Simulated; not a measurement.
# OH2, revPBE: a self-consistent calculation at fixed positions

Program: an electronic-structure code (development build), plane waves with its own PAW datasets. The system is an isolated atom, molecule or cluster in a periodic box.

## Input

Lengths are in Å, energies in eV and positions fractional. Keys for the starting density, mixing and convergence are left out.

```yaml
crystal:
  lattice:
    - [9.46633, 0.0, 0.0]
    - [0.0, 8.576177, 0.0]
    - [0.0, 0.0, 9.636802]
  atoms:
    - { symbol: O, position: [0.530073901, 0.495844791, 0.537419645] }
    - { symbol: H, position: [0.44578386, 0.492053396, 0.562101909] }
    - { symbol: H, position: [0.55421614, 0.507946604, 0.437898091] }
kpoints:
  mp_grid: { grid: [1, 1, 1], shift: [0.0, 0.0, 0.0] }
magnetization:
  spin_polarized: false
scf:
  occupations: { method: gaussian, width: 0.0241 }
  lower_state_search: "off"
hamiltonian:
  pseudopotentials: { kind: paw }
  xc: revpbe
basis:
  ecutwfc: 420
```

## Result

- Free energy: -600.1055 eV per cell, -200.0352 eV per atom (its zero depends on the PAW datasets)
- Energy extrapolated to zero smearing: -600.1055 eV per cell
- Valence electrons: 8
- k-points at the start of the run: 1
- Spin: not polarised

Electrons near each atom are the smooth valence density's integral over a sphere (radii in Å: O 0.95, H 0.66). The spheres may overlap, only waves up to 11 Å⁻¹ are summed, and the values aren't ionic charges.

| Atom | Electrons |
|---|---|
| O 1 | 6.08 |
| H 2 | 1.47 |
| H 3 | 0.98 |

Long-wave Fourier components of the smooth valence density, as its integral over the cell times exp(-iG·r), in electrons:

| h k l | d, Å | Re | Im |
|---|---|---|---|
| 0 0 1 | 9.637 | -7.44 | 1.50 |
| 1 0 0 | 9.466 | -7.51 | 1.21 |
| 0 1 0 | 8.576 | -7.58 | -0.17 |
| 1 0 1 | 6.753 | 6.83 | -2.54 |
| 1 0 -1 | 6.753 | 7.16 | 0.28 |
| 0 1 1 | 6.407 | 7.11 | -1.27 |
| 0 1 -1 | 6.407 | 7.01 | 1.58 |
| 1 1 0 | 6.356 | 7.15 | -0.99 |
| 1 -1 0 | 6.356 | 7.12 | -1.30 |
| 1 1 1 | 5.306 | -6.56 | 2.27 |
| 1 1 -1 | 5.306 | -6.77 | -0.42 |
| 1 -1 1 | 5.306 | -6.44 | 2.55 |
| 1 -1 -1 | 5.306 | -6.83 | -0.12 |
| 0 0 2 | 4.818 | 5.99 | -2.61 |

This state isn't known to be the ground state.
